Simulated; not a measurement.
# V2N4, a composed functional: a self-consistent calculation at fixed positions

Program: an electronic-structure code (development build), plane waves with its own PAW datasets. The cell is strained, with displaced atoms. It was generated, and needn't be a real material.

## Input

Lengths are in Å, energies in eV and positions fractional. Keys for the starting density, mixing and convergence are left out.

```yaml
crystal:
  lattice:
    - [-2.205096, 2.199942, 2.486135]
    - [2.178885, -2.128254, 2.40162]
    - [2.177289, 2.100446, -2.424248]
  atoms:
    - { symbol: V, position: [0.255764, 0.258283, 0.009714], spin: 2.0 }
    - { symbol: V, position: [0.750318, 0.755197, 0.00154], spin: 2.0 }
    - { symbol: "N", position: [0.101821, 0.614014, 0.727675], spin: 0.0 }
    - { symbol: "N", position: [0.616368, 0.888404, 0.500141], spin: 0.0 }
    - { symbol: "N", position: [0.884951, 0.383233, 0.272289], spin: 0.0 }
    - { symbol: "N", position: [0.390891, 0.117453, 0.501149], spin: 0.0 }
kpoints:
  mp_grid: { grid: [6, 6, 6], shift: [0, 0, 0] }
magnetization:
  spin_polarized: true
scf:
  occupations: { method: fermi_dirac }
hamiltonian:
  pseudopotentials: { kind: paw }
  xc: { preset: r2scan0, exx: 0.313 }
basis:
  ecutwfc: 500
```

## Result

- Free energy: -7369.5655 eV per cell, -1228.2609 eV per atom (its zero depends on the PAW datasets)
- Energy extrapolated to zero smearing: -7369.5655 eV per cell
- Valence electrons: 46
- k-points at the start of the run: 112
- Spin: collinear
- Total spin moment of the cell: about 0.0 μB

Electrons near each atom are the smooth valence density's integral over a sphere (radii in Å: V 1.40, N 1.02). The spheres may overlap, only waves up to 11 Å⁻¹ are summed, and the values aren't ionic charges. The spin moments are the program's own, from other spheres that don't overlap.

| Atom | Electrons | Spin moment, μB |
|---|---|---|
| V 1 | 13.00 | 0.86 |
| V 2 | 13.00 | -0.87 |
| N 3 | 5.31 | 0.00 |
| N 4 | 5.31 | 0.00 |
| N 5 | 5.33 | 0.00 |
| N 6 | 5.30 | 0.00 |

Long-wave Fourier components of the smooth valence density, as its integral over the cell times exp(-iG·r), in electrons:

| h k l | d, Å | Re | Im |
|---|---|---|---|
| 1 0 0 | 3.275 | -0.18 | 0.35 |
| 1 0 -1 | 3.268 | 0.34 | -0.31 |
| 0 1 0 | 3.235 | -0.14 | -0.13 |
| 0 1 -1 | 3.182 | 0.32 | 0.12 |
| 1 -1 0 | 3.079 | 9.19 | 0.17 |
| 0 0 1 | 3.041 | 9.13 | -0.56 |
| 1 1 -1 | 2.443 | -2.89 | 0.44 |
| 1 -1 -1 | 2.178 | 13.3 | 0.74 |
| 1 -1 1 | 2.149 | 13.5 | -0.13 |
| 2 0 -1 | 1.940 | -15.0 | -0.26 |
| 1 1 0 | 1.917 | -14.8 | 0.78 |
| 1 1 -2 | 1.892 | -14.3 | 0.02 |
| 0 2 -1 | 1.888 | -14.3 | 0.45 |
| 2 -1 -1 | 1.827 | 4.57 | 0.12 |

This state isn't known to be the ground state. A hybrid can settle in a wrong state on a partly filled d or f shell, so these values are doubtful.
